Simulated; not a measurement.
# Ge2Bi2P4, a composed functional: a self-consistent calculation at fixed positions

Program: an electronic-structure code (development build), plane waves with its own PAW datasets. The cell is a known structure type with other elements put in, at an estimated volume. It was generated, and needn't be a real material.

## Input

Lengths are in Å, energies in eV and positions fractional. Keys for the starting density, mixing and convergence are left out.

```yaml
crystal:
  lattice:
    - [0.0, 6.00308, 0.0]
    - [6.00308, 0.0, 0.0]
    - [3.00154, 3.00154, -5.631157]
  atoms:
    - { symbol: Ge, position: [0.5, 0.5, 0.0] }
    - { symbol: Ge, position: [0.25, 0.75, 0.5] }
    - { symbol: Bi, position: [0.0, 0.0, 0.0] }
    - { symbol: Bi, position: [0.75, 0.25, 0.5] }
    - { symbol: P, position: [0.375, 0.4089, 0.75] }
    - { symbol: P, position: [0.5911, 0.125, 0.25] }
    - { symbol: P, position: [0.875, 0.8411, 0.75] }
    - { symbol: P, position: [0.1589, 0.625, 0.25] }
kpoints:
  mp_grid: { grid: [2, 2, 2], shift: [0, 0, 0] }
magnetization:
  spin_polarized: false
scf:
  occupations: { method: fermi_dirac }
hamiltonian:
  pseudopotentials: { kind: paw }
  xc: { preset: r2scan0, exx: 0.137 }
basis:
  ecutwfc: 500
```

## Result

The hybrid ran on the mesh above. Its free energy and density were then corrected to a 4×4×3 mesh, by adding the change that an r2SCAN run showed between the two meshes.

- Free energy: -36456.5420 eV per cell, -4557.0678 eV per atom (its zero depends on the PAW datasets)
- Valence electrons: 78
- k-points at the start of the run: 4
- Spin: not polarised

Electrons near each atom are the smooth valence density's integral over a sphere (radii in Å: Ge 1.40, Bi 1.40, P 1.39). The spheres may overlap, only waves up to 11 Å⁻¹ are summed, and the values aren't ionic charges.

| Atom | Electrons |
|---|---|
| Ge 1 | 12.98 |
| Ge 2 | 12.98 |
| Bi 3 | 12.89 |
| Bi 4 | 12.89 |
| P 5 | 4.53 |
| P 6 | 4.53 |
| P 7 | 4.53 |
| P 8 | 4.53 |

Long-wave Fourier components of the smooth valence density, as its integral over the cell times exp(-iG·r), in electrons:

| h k l | d, Å | Re | Im |
|---|---|---|---|
| 0 1 0 | 5.298 | -1.37 | 1.37 |
| 0 1 1 | 5.298 | -1.37 | -1.37 |
| 1 0 0 | 5.298 | -1.37 | -1.37 |
| 1 0 1 | 5.298 | -1.37 | 1.37 |
| 1 1 0 | 3.390 | 38.2 | 8.85 |
| 1 1 2 | 3.390 | 38.2 | -8.85 |
| 1 -1 1 | 3.390 | 38.2 | 8.85 |
| 1 -1 -1 | 3.390 | 38.2 | -8.85 |
| 0 1 2 | 3.183 | -0.92 | 0.92 |
| 0 1 -1 | 3.183 | -0.92 | -0.92 |
| 1 0 2 | 3.183 | -0.92 | -0.92 |
| 1 0 -1 | 3.183 | -0.92 | 0.92 |
| 0 2 1 | 3.002 | 28.3 | 0.00 |
| 2 0 1 | 3.002 | 28.3 | 0.00 |

This state isn't known to be the ground state.
